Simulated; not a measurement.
# ScFAg2, LDA: a self-consistent calculation at fixed positions

Program: an electronic-structure code (development build), plane waves with its own PAW datasets. The cell is a known structure type with other elements put in, at an estimated volume, with no exact symmetry. It was generated, and needn't be a real material.

## Input

Lengths are in Å, energies in eV and positions fractional. Keys for the starting density, mixing and convergence are left out.

```yaml
crystal:
  lattice:
    - [0.02398818, 3.17399857, 3.20901052]
    - [3.08962207, 0.03569244, 3.19730526]
    - [3.08659167, 3.15926391, 0.03872284]
  atoms:
    - { symbol: Sc, position: [0.502472, 0.451345, 0.529846] }
    - { symbol: F, position: [0.941991, 0.916219, 0.081181] }
    - { symbol: Ag, position: [0.315673, 0.19473, 0.231366] }
    - { symbol: Ag, position: [0.823743, 0.716882, 0.733279] }
kpoints:
  mp_grid: { grid: [5, 5, 5], shift: [0.5, 0.5, 0.0] }
magnetization:
  spin_polarized: false
scf:
  occupations: { method: fermi_dirac, width: 0.0869 }
  lower_state_search: "off"
hamiltonian:
  pseudopotentials: { kind: paw }
  xc: lda
basis:
  ecutwfc: 420
```

## Result

- Free energy: -17797.2785 eV per cell, -4449.3196 eV per atom (its zero depends on the PAW datasets)
- Energy extrapolated to zero smearing: -17797.2584 eV per cell
- Valence electrons: 56
- k-points at the start of the run: 63
- Spin: not polarised

Electrons near each atom are the smooth valence density's integral over a sphere (radii in Å: Sc 1.40, F 0.96, Ag 1.40). The spheres may overlap, only waves up to 11 Å⁻¹ are summed, and the values aren't ionic charges.

| Atom | Electrons |
|---|---|
| Sc 1 | 9.77 |
| F 2 | 6.61 |
| Ag 3 | 18.22 |
| Ag 4 | 18.22 |

Long-wave Fourier components of the smooth valence density, as its integral over the cell times exp(-iG·r), in electrons:

| h k l | d, Å | Re | Im |
|---|---|---|---|
| 1 1 1 | 3.658 | -4.64 | 1.57 |
| 1 0 0 | 3.620 | -1.03 | 1.88 |
| 0 1 0 | 3.603 | 0.10 | 1.31 |
| 0 0 1 | 3.599 | -1.75 | -1.50 |
| 1 1 0 | 3.183 | -15.9 | 10.3 |
| 1 0 1 | 3.148 | -12.8 | 6.22 |
| 0 1 1 | 3.076 | -11.8 | -8.83 |
| 2 1 1 | 2.256 | 25.0 | -5.56 |
| 1 2 1 | 2.222 | 25.3 | 9.56 |
| 0 1 -1 | 2.221 | 25.1 | 9.13 |
| 1 1 2 | 2.208 | 27.7 | 0.21 |
| 1 0 -1 | 2.203 | 23.4 | -5.69 |
| 1 -1 0 | 2.193 | 22.8 | -14.4 |
| 2 2 1 | 1.926 | 0.60 | 1.43 |

This state isn't known to be the ground state.
